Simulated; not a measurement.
# I3CsGe, r2SCANh: a self-consistent calculation at fixed positions

Program: an electronic-structure code (development build), plane waves with its own PAW datasets. The cell is strained, with displaced atoms. It was generated, and needn't be a real material.

## Input

Lengths are in Å, energies in eV and positions fractional. Keys for the starting density, mixing and convergence are left out.

```yaml
crystal:
  lattice:
    - [4.147703, 2.286464, 3.466688]
    - [-4.177649, 2.304483, 3.489781]
    - [0.000632, -4.835804, 3.645278]
  atoms:
    - { symbol: I, position: [0.513205, 0.982693, 0.504583] }
    - { symbol: I, position: [0.484468, 0.528491, 0.998677] }
    - { symbol: I, position: [0.000742, 0.502389, 0.49956] }
    - { symbol: Cs, position: [0.009388, 0.014685, 0.004047] }
    - { symbol: Ge, position: [0.532208, 0.544708, 0.56734] }
kpoints:
  mp_grid: { grid: [2, 2, 2], shift: [0, 0, 0] }
magnetization:
  spin_polarized: false
scf:
  occupations: { method: fermi_dirac }
hamiltonian:
  pseudopotentials: { kind: paw }
  xc: r2scanh
basis:
  ecutwfc: 500
```

## Result

The hybrid ran on the mesh above. Its free energy and density were then corrected to a 3×3×3 mesh, by adding the change that an r2SCAN run showed between the two meshes.

- Free energy: -32577.4312 eV per cell, -6515.4862 eV per atom (its zero depends on the PAW datasets)
- Valence electrons: 74
- k-points at the start of the run: 8
- Spin: not polarised

Electrons near each atom are the smooth valence density's integral over a sphere (radii in Å: I 1.40, Cs 1.40, Ge 1.40). The spheres may overlap, only waves up to 11 Å⁻¹ are summed, and the values aren't ionic charges.

| Atom | Electrons |
|---|---|
| I 1 | 15.14 |
| I 2 | 15.14 |
| I 3 | 15.10 |
| Cs 4 | 6.66 |
| Ge 5 | 12.70 |

Long-wave Fourier components of the smooth valence density, as its integral over the cell times exp(-iG·r), in electrons:

| h k l | d, Å | Re | Im |
|---|---|---|---|
| 0 0 1 | 6.044 | -19.6 | 5.42 |
| 0 1 0 | 5.905 | -19.9 | 7.22 |
| 1 0 0 | 5.864 | -20.1 | 1.81 |
| 0 1 1 | 4.320 | 0.87 | -6.86 |
| 1 0 1 | 4.305 | 1.17 | -9.79 |
| 1 -1 0 | 4.163 | 2.91 | 6.78 |
| 1 1 0 | 4.159 | 1.86 | -6.98 |
| 0 1 -1 | 4.134 | 3.41 | 1.67 |
| 1 0 -1 | 4.118 | 2.92 | 0.55 |
| 1 1 1 | 3.531 | 31.8 | 6.41 |
| 1 -1 1 | 3.429 | 27.1 | 4.34 |
| 1 -1 -1 | 3.427 | 27.9 | -3.46 |
| 1 1 -1 | 3.330 | 26.4 | -0.48 |
| 0 0 2 | 3.022 | 40.0 | -7.68 |

This state isn't known to be the ground state.
